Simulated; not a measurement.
# SH, a composed functional: a self-consistent calculation at fixed positions

Program: an electronic-structure code (development build), plane waves with its own PAW datasets. The system is an isolated atom, molecule or cluster in a periodic box.

## Input

Lengths are in Å, energies in eV and positions fractional. Keys for the starting density, mixing and convergence are left out.

```yaml
crystal:
  lattice:
    - [10.187615, 0.0, 0.0]
    - [0.0, 10.154552, 0.0]
    - [0.0, 0.0, 10.574452]
  atoms:
    - { symbol: S, position: [0.519924281, 0.525990845, 0.44476375], spin: 1.0 }
    - { symbol: H, position: [0.480075719, 0.474009155, 0.55523625] }
kpoints:
  mp_grid: { grid: [1, 1, 1], shift: [0.0, 0.0, 0.0] }
magnetization:
  spin_polarized: true
scf:
  occupations: { method: gaussian, width: 0.1737 }
hamiltonian:
  pseudopotentials: { kind: paw }
  xc: { exchange: r2scan, correlation: pbe }
basis:
  ecutwfc: 500
```

## Result

- Free energy: -920.4503 eV per cell, -460.2252 eV per atom (its zero depends on the PAW datasets)
- Energy extrapolated to zero smearing: -920.4503 eV per cell
- Valence electrons: 7
- k-points at the start of the run: 1
- Spin: collinear
- Total spin moment of the cell: about 1.0 μB

Electrons near each atom are the smooth valence density's integral over a sphere (radii in Å: S 1.32, H 0.66). The spheres may overlap, only waves up to 11 Å⁻¹ are summed, and the values aren't ionic charges. The spin moments are the program's own, from other spheres that don't overlap.

| Atom | Electrons | Spin moment, μB |
|---|---|---|
| S 1 | 5.19 | 0.13 |
| H 2 | 0.76 | -0.01 |

Long-wave Fourier components of the smooth valence density, as its integral over the cell times exp(-iG·r), in electrons:

| h k l | d, Å | Re | Im |
|---|---|---|---|
| 0 0 1 | 10.575 | -6.17 | -1.65 |
| 1 0 0 | 10.188 | -6.48 | 0.60 |
| 0 1 0 | 10.155 | -6.40 | 0.78 |
| 1 0 1 | 7.337 | 5.94 | 0.98 |
| 1 0 -1 | 7.337 | 5.48 | -2.05 |
| 0 1 1 | 7.324 | 5.91 | 0.80 |
| 0 1 -1 | 7.324 | 5.36 | -2.20 |
| 1 1 0 | 7.192 | 5.75 | -1.24 |
| 1 -1 0 | 7.192 | 6.11 | 0.17 |
| 1 1 1 | 5.947 | -5.52 | -0.23 |
| 1 1 -1 | 5.947 | -4.61 | 2.44 |
| 1 -1 1 | 5.947 | -5.34 | -1.57 |
| 1 -1 -1 | 5.947 | -5.43 | 1.25 |
| 0 0 2 | 5.287 | 4.16 | 2.46 |

This state isn't known to be the ground state.
